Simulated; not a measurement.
# Os2Fe4S6, a composed functional: a self-consistent calculation at fixed positions

Program: an electronic-structure code (development build), plane waves with its own PAW datasets. The cell is a known structure type with other elements put in, at an estimated volume. It was generated, and needn't be a real material.

## Input

Lengths are in Å, energies in eV and positions fractional. Keys for the starting density, mixing and convergence are left out.

```yaml
crystal:
  lattice:
    - [4.386325, 5.193277, 0.0]
    - [4.386325, -5.193277, 0.0]
    - [0.0, 0.0, -5.227081]
  atoms:
    - { symbol: Os, position: [0.6609, 0.3391, 0.75] }
    - { symbol: Os, position: [0.3391, 0.6609, 0.25] }
    - { symbol: Fe, position: [0.8518, 0.8518, 0.0] }
    - { symbol: Fe, position: [0.1482, 0.1482, 0.5] }
    - { symbol: Fe, position: [0.1482, 0.1482, 0.0] }
    - { symbol: Fe, position: [0.8518, 0.8518, 0.5] }
    - { symbol: S, position: [0.1212, 0.8788, 0.75] }
    - { symbol: S, position: [0.8788, 0.1212, 0.25] }
    - { symbol: S, position: [0.6018, 0.8364, 0.75] }
    - { symbol: S, position: [0.3982, 0.1636, 0.25] }
    - { symbol: S, position: [0.8364, 0.6018, 0.25] }
    - { symbol: S, position: [0.1636, 0.3982, 0.75] }
kpoints:
  mp_grid: { grid: [3, 3, 4], shift: [0.0, 0.0, 0.0] }
magnetization:
  spin_polarized: false
scf:
  occupations: { method: fermi_dirac }
  lower_state_search: "off"
hamiltonian:
  pseudopotentials: { kind: paw }
  xc: { exchange: { slater: 0.77, b88: 0.23 }, correlation: lda }
basis:
  ecutwfc: 420
```

## Result

- Free energy: -45464.4469 eV per cell, -3788.7039 eV per atom (its zero depends on the PAW datasets)
- Energy extrapolated to zero smearing: -45464.0995 eV per cell
- Valence electrons: 132
- k-points at the start of the run: 12
- Spin: not polarised

Electrons near each atom are the smooth valence density's integral over a sphere (radii in Å: Os 1.40, Fe 1.40, S 1.32). The spheres may overlap, only waves up to 11 Å⁻¹ are summed, and the values aren't ionic charges.

| Atom | Electrons |
|---|---|
| Os 1 | 14.11 |
| Os 2 | 14.11 |
| Fe 3 | 16.39 |
| Fe 4 | 16.39 |
| Fe 5 | 16.39 |
| Fe 6 | 16.39 |
| S 7 | 5.54 |
| S 8 | 5.54 |
| S 9 | 5.33 |
| S 10 | 5.33 |
| S 11 | 5.33 |
| S 12 | 5.33 |

Long-wave Fourier components of the smooth valence density, as its integral over the cell times exp(-iG·r), in electrons:

| h k l | d, Å | Re | Im |
|---|---|---|---|
| 0 1 0 | 6.702 | 24.7 | 0.00 |
| 1 0 0 | 6.702 | 24.7 | 0.00 |
| 1 -1 0 | 5.193 | 47.2 | 0.00 |
| 1 1 0 | 4.386 | 1.67 | 0.00 |
| 0 1 1 | 4.122 | 12.4 | 0.00 |
| 0 1 -1 | 4.122 | -12.4 | 0.00 |
| 1 0 1 | 4.122 | -12.4 | 0.00 |
| 1 0 -1 | 4.122 | 12.4 | 0.00 |
| 1 -1 1 | 3.684 | 12.6 | 0.00 |
| 1 -1 -1 | 3.684 | -12.6 | 0.00 |
| 0 2 0 | 3.351 | -23.4 | 0.00 |
| 2 0 0 | 3.351 | -23.4 | 0.00 |
| 1 -2 0 | 3.220 | 45.1 | 0.00 |
| 2 -1 0 | 3.220 | 45.1 | 0.00 |

This state isn't known to be the ground state.
